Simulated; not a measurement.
# SrAs, a composed functional: a self-consistent calculation at fixed positions

Program: an electronic-structure code (development build), plane waves with its own PAW datasets. The cell is a known structure type with other elements put in, at an estimated volume. It was generated, and needn't be a real material.

## Input

Lengths are in Å, energies in eV and positions fractional. Keys for the starting density, mixing and convergence are left out.

```yaml
crystal:
  lattice:
    - [0.0, 3.093824, 3.093824]
    - [3.093824, 0.0, 3.093824]
    - [3.093824, 3.093824, 0.0]
  atoms:
    - { symbol: Sr, position: [0.5, 0.5, 0.5] }
    - { symbol: As, position: [0.0, 0.0, 0.0] }
kpoints:
  mp_grid: { grid: [5, 5, 5], shift: [0.0, 0.0, 0.0] }
magnetization:
  spin_polarized: false
scf:
  occupations: { method: fermi_dirac }
  lower_state_search: "off"
hamiltonian:
  pseudopotentials: { kind: paw }
  xc:
    exchange: { pbe: { weight: 1.0, kappa: 0.546, mu: 0.1425 } }
    correlation: pbesol
basis:
  ecutwfc: 420
```

## Result

- Free energy: -8323.9667 eV per cell, -4161.9834 eV per atom (its zero depends on the PAW datasets)
- Energy extrapolated to zero smearing: -8323.9284 eV per cell
- Valence electrons: 25
- k-points at the start of the run: 10
- Spin: not polarised

Electrons near each atom are the smooth valence density's integral over a sphere (radii in Å: Sr 1.40, As 1.40). The spheres may overlap, only waves up to 11 Å⁻¹ are summed, and the values aren't ionic charges.

| Atom | Electrons |
|---|---|
| Sr 1 | 8.09 |
| As 2 | 13.99 |

Long-wave Fourier components of the smooth valence density, as the integral over the cell of the density times exp(-iG·r), in electrons:

| h k l | d, Å | Re | Im |
|---|---|---|---|
| 0 0 1 | 3.572 | 5.63 | 0.00 |
| 0 1 0 | 3.572 | 5.63 | 0.00 |
| 1 0 0 | 3.572 | 5.63 | 0.00 |
| 1 1 1 | 3.572 | 5.63 | 0.00 |
| 0 1 1 | 3.094 | 15.1 | 0.00 |
| 1 0 1 | 3.094 | 15.1 | 0.00 |
| 1 1 0 | 3.094 | 15.1 | 0.00 |
| 0 1 -1 | 2.188 | 10.6 | 0.00 |
| 1 0 -1 | 2.188 | 10.6 | 0.00 |
| 1 1 2 | 2.188 | 10.6 | 0.00 |
| 1 2 1 | 2.188 | 10.6 | 0.00 |
| 1 -1 0 | 2.188 | 10.6 | 0.00 |
| 2 1 1 | 2.188 | 10.6 | 0.00 |
| 1 1 -1 | 1.866 | 4.66 | 0.00 |

This state isn't known to be the ground state.
